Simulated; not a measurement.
# Tl2Ga2Se4I, PBE: a self-consistent calculation at fixed positions

Program: an electronic-structure code (development build), plane waves with its own PAW datasets. The cell is a crystal's, with a point defect. It was generated, and needn't be a real material.

## Input

Lengths are in Å, energies in eV and positions fractional. Keys for the starting density, mixing and convergence are left out.

```yaml
crystal:
  lattice:
    - [0.217492, 0.186016, 6.58535]
    - [4.435957, -4.48502, 3.312425]
    - [3.960797, 4.227351, -3.039485]
  atoms:
    - { symbol: Tl, position: [0.260698, 0.991248, 0.021298] }
    - { symbol: Tl, position: [0.733963, 0.006372, 0.009118] }
    - { symbol: Ga, position: [0.770312, 0.470019, 0.503141] }
    - { symbol: Ga, position: [0.278854, 0.492885, 0.507414] }
    - { symbol: Se, position: [0.676332, 0.487008, 0.808878] }
    - { symbol: Se, position: [0.191367, 0.16203, 0.520096] }
    - { symbol: Se, position: [0.325236, 0.524615, 0.181587] }
    - { symbol: Se, position: [0.8231, 0.829956, 0.524206] }
    - { symbol: I, position: [0.293893, 0.797016, 0.408663] }
kpoints:
  mp_grid: { grid: [4, 3, 3], shift: [0.0, 0.0, 0.0] }
magnetization:
  spin_polarized: false
scf:
  occupations: { method: fermi_dirac }
  lower_state_search: "off"
hamiltonian:
  pseudopotentials: { kind: paw }
  xc: pbe
basis:
  ecutwfc: 420
```

## Result

- Free energy: -59839.0277 eV per cell, -6648.7809 eV per atom (its zero depends on the PAW datasets)
- Energy extrapolated to zero smearing: -59838.9627 eV per cell
- Valence electrons: 133
- k-points at the start of the run: 19
- Spin: not polarised

Electrons near each atom are the smooth valence density's integral over a sphere (radii in Å: Tl 1.40, Ga 1.40, Se 1.40, I 1.40). The spheres may overlap, only waves up to 11 Å⁻¹ are summed, and the values aren't ionic charges.

| Atom | Electrons |
|---|---|
| Tl 1 | 11.20 |
| Tl 2 | 11.18 |
| Ga 3 | 12.05 |
| Ga 4 | 12.17 |
| Se 5 | 15.06 |
| Se 6 | 15.19 |
| Se 7 | 15.55 |
| Se 8 | 14.84 |
| I 9 | 15.77 |

Long-wave Fourier components of the smooth valence density, as its integral over the cell times exp(-iG·r), in electrons:

| h k l | d, Å | Re | Im |
|---|---|---|---|
| 0 1 0 | 6.289 | -11.1 | 13.0 |
| 0 0 1 | 5.909 | -31.1 | -4.76 |
| 1 0 0 | 5.430 | -7.49 | -13.8 |
| 1 1 0 | 5.346 | 12.2 | -8.00 |
| 1 1 -1 | 5.140 | -6.28 | 15.5 |
| 1 0 -1 | 5.005 | 16.7 | 7.31 |
| 0 1 -1 | 4.438 | 3.96 | -4.48 |
| 0 1 1 | 4.186 | 22.0 | -10.6 |
| 1 -1 0 | 3.462 | 17.5 | -1.41 |
| 1 0 1 | 3.426 | -37.5 | 11.9 |
| 1 2 -1 | 3.403 | 26.4 | 1.24 |
| 1 2 0 | 3.397 | -33.1 | 8.02 |
| 1 1 1 | 3.344 | 21.9 | -2.24 |
| 1 -1 -1 | 3.287 | -30.8 | -7.73 |

This state isn't known to be the ground state.
